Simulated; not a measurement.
# TlAlSe4, PBE: a self-consistent calculation at fixed positions

Program: an electronic-structure code (development build), plane waves with its own PAW datasets. The cell is a known structure type with other elements put in, then strained and with its atoms displaced. It was generated, and needn't be a real material.

## Input

Lengths are in Å, energies in eV and positions fractional. Keys for the starting density, mixing and convergence are left out.

```yaml
crystal:
  lattice:
    - [4.296881, -0.067175, -0.021772]
    - [-0.067175, 4.367435, -0.012496]
    - [-0.03833, -0.022, 8.022611]
  atoms:
    - { symbol: Tl, position: [0.000768, 0.994655, 0.995013] }
    - { symbol: Al, position: [0.498292, 0.494803, 0.505394] }
    - { symbol: Se, position: [0.501793, 0.006253, 0.512524] }
    - { symbol: Se, position: [0.998497, 0.51048, 0.507863] }
    - { symbol: Se, position: [0.488522, 0.49153, 0.196128] }
    - { symbol: Se, position: [0.504679, 0.485438, 0.798421] }
kpoints:
  mp_grid: { grid: [4, 4, 3], shift: [0.0, 0.5, 0.5] }
magnetization:
  spin_polarized: false
scf:
  occupations: { method: fermi_dirac }
  lower_state_search: "off"
hamiltonian:
  pseudopotentials: { kind: paw }
  xc: pbe
basis:
  ecutwfc: 420
```

## Result

- Free energy: -33855.6272 eV per cell, -5642.6045 eV per atom (its zero depends on the PAW datasets)
- Energy extrapolated to zero smearing: -33855.5474 eV per cell
- Valence electrons: 80
- k-points at the start of the run: 24
- Spin: not polarised

Electrons near each atom are the smooth valence density's integral over a sphere (radii in Å: Tl 1.40, Al 1.40, Se 1.40). The spheres may overlap, only waves up to 11 Å⁻¹ are summed, and the values aren't ionic charges.

| Atom | Electrons |
|---|---|
| Tl 1 | 11.09 |
| Al 2 | 3.62 |
| Se 3 | 15.21 |
| Se 4 | 15.25 |
| Se 5 | 14.83 |
| Se 6 | 14.90 |

Long-wave Fourier components of the smooth valence density, as its integral over the cell times exp(-iG·r), in electrons:

| h k l | d, Å | Re | Im |
|---|---|---|---|
| 0 0 1 | 8.022 | -11.2 | 2.51 |
| 0 1 0 | 4.366 | -18.2 | -1.29 |
| 1 0 0 | 4.295 | -18.2 | -0.34 |
| 0 0 2 | 4.011 | 14.7 | -3.47 |
| 0 1 -1 | 3.844 | 1.38 | -1.05 |
| 0 1 1 | 3.825 | 2.26 | -0.06 |
| 1 0 -1 | 3.802 | 2.96 | -0.19 |
| 1 0 1 | 3.771 | 0.51 | -0.75 |
| 1 -1 0 | 3.111 | 7.66 | -2.58 |
| 1 1 0 | 3.015 | 7.28 | 3.43 |
| 0 1 -2 | 2.962 | 23.2 | 1.27 |
| 1 0 -2 | 2.946 | 24.2 | -1.15 |
| 0 1 2 | 2.945 | 23.5 | 2.19 |
| 1 0 2 | 2.917 | 22.7 | 2.19 |

This state isn't known to be the ground state.
